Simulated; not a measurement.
# LuK2O4Cl, a composed functional: a self-consistent calculation at fixed positions

Program: an electronic-structure code (development build), plane waves with its own PAW datasets. The cell is a known structure type with other elements put in, at an estimated volume. It was generated, and needn't be a real material.

## Input

Lengths are in Å, energies in eV and positions fractional. Keys for the starting density, mixing and convergence are left out.

```yaml
crystal:
  lattice:
    - [3.850173, 0.0, 0.0]
    - [0.0, 3.850173, 0.0]
    - [0.0, 0.0, 9.142257]
  atoms:
    - { symbol: Lu, position: [0.0, 0.0, 0.0] }
    - { symbol: K, position: [0.5, 0.5, 0.7293] }
    - { symbol: K, position: [0.5, 0.5, 0.2707] }
    - { symbol: O, position: [0.5, 0.0, 0.854] }
    - { symbol: O, position: [0.0, 0.5, 0.854] }
    - { symbol: O, position: [0.5, 0.0, 0.146] }
    - { symbol: O, position: [0.0, 0.5, 0.146] }
    - { symbol: Cl, position: [0.0, 0.0, 0.5] }
kpoints:
  mp_grid: { grid: [5, 5, 2], shift: [0.0, 0.0, 0.0] }
magnetization:
  spin_polarized: false
scf:
  occupations: { method: fermi_dirac, width: 0.1458 }
  lower_state_search: "off"
hamiltonian:
  pseudopotentials: { kind: paw }
  xc: { exchange: { b88: 0.39, slater: 0.61 }, correlation: pbesol }
basis:
  ecutwfc: 420
```

## Result

- Free energy: -20850.5733 eV per cell, -2606.3217 eV per atom (its zero depends on the PAW datasets)
- Energy extrapolated to zero smearing: -20850.1887 eV per cell
- Valence electrons: 74
- k-points at the start of the run: 12
- Spin: not polarised

Electrons near each atom are the smooth valence density's integral over a sphere (radii in Å: Lu 1.40, K 1.40, O 0.95, Cl 1.28). The spheres may overlap, only waves up to 11 Å⁻¹ are summed, and the values aren't ionic charges.

| Atom | Electrons |
|---|---|
| Lu 1 | 22.95 |
| K 2 | 8.21 |
| K 3 | 8.21 |
| O 4 | 5.44 |
| O 5 | 5.44 |
| O 6 | 5.44 |
| O 7 | 5.44 |
| Cl 8 | 6.02 |

Long-wave Fourier components of the smooth valence density, as its integral over the cell times exp(-iG·r), in electrons:

| h k l | d, Å | Re | Im |
|---|---|---|---|
| 0 0 1 | 9.142 | 29.2 | 0.00 |
| 0 0 2 | 4.571 | 7.18 | 0.00 |
| 0 1 0 | 3.850 | 11.7 | 0.00 |
| 1 0 0 | 3.850 | 11.7 | 0.00 |
| 0 1 1 | 3.548 | 15.9 | 0.00 |
| 0 1 -1 | 3.548 | 15.9 | 0.00 |
| 1 0 1 | 3.548 | 15.9 | 0.00 |
| 1 0 -1 | 3.548 | 15.9 | 0.00 |
| 0 0 3 | 3.047 | 1.26 | 0.00 |
| 0 1 2 | 2.945 | 30.0 | 0.00 |
| 0 1 -2 | 2.945 | 30.0 | 0.00 |
| 1 0 2 | 2.945 | 30.0 | 0.00 |
| 1 0 -2 | 2.945 | 30.0 | 0.00 |
| 1 1 0 | 2.723 | 11.9 | 0.00 |

This state isn't known to be the ground state.
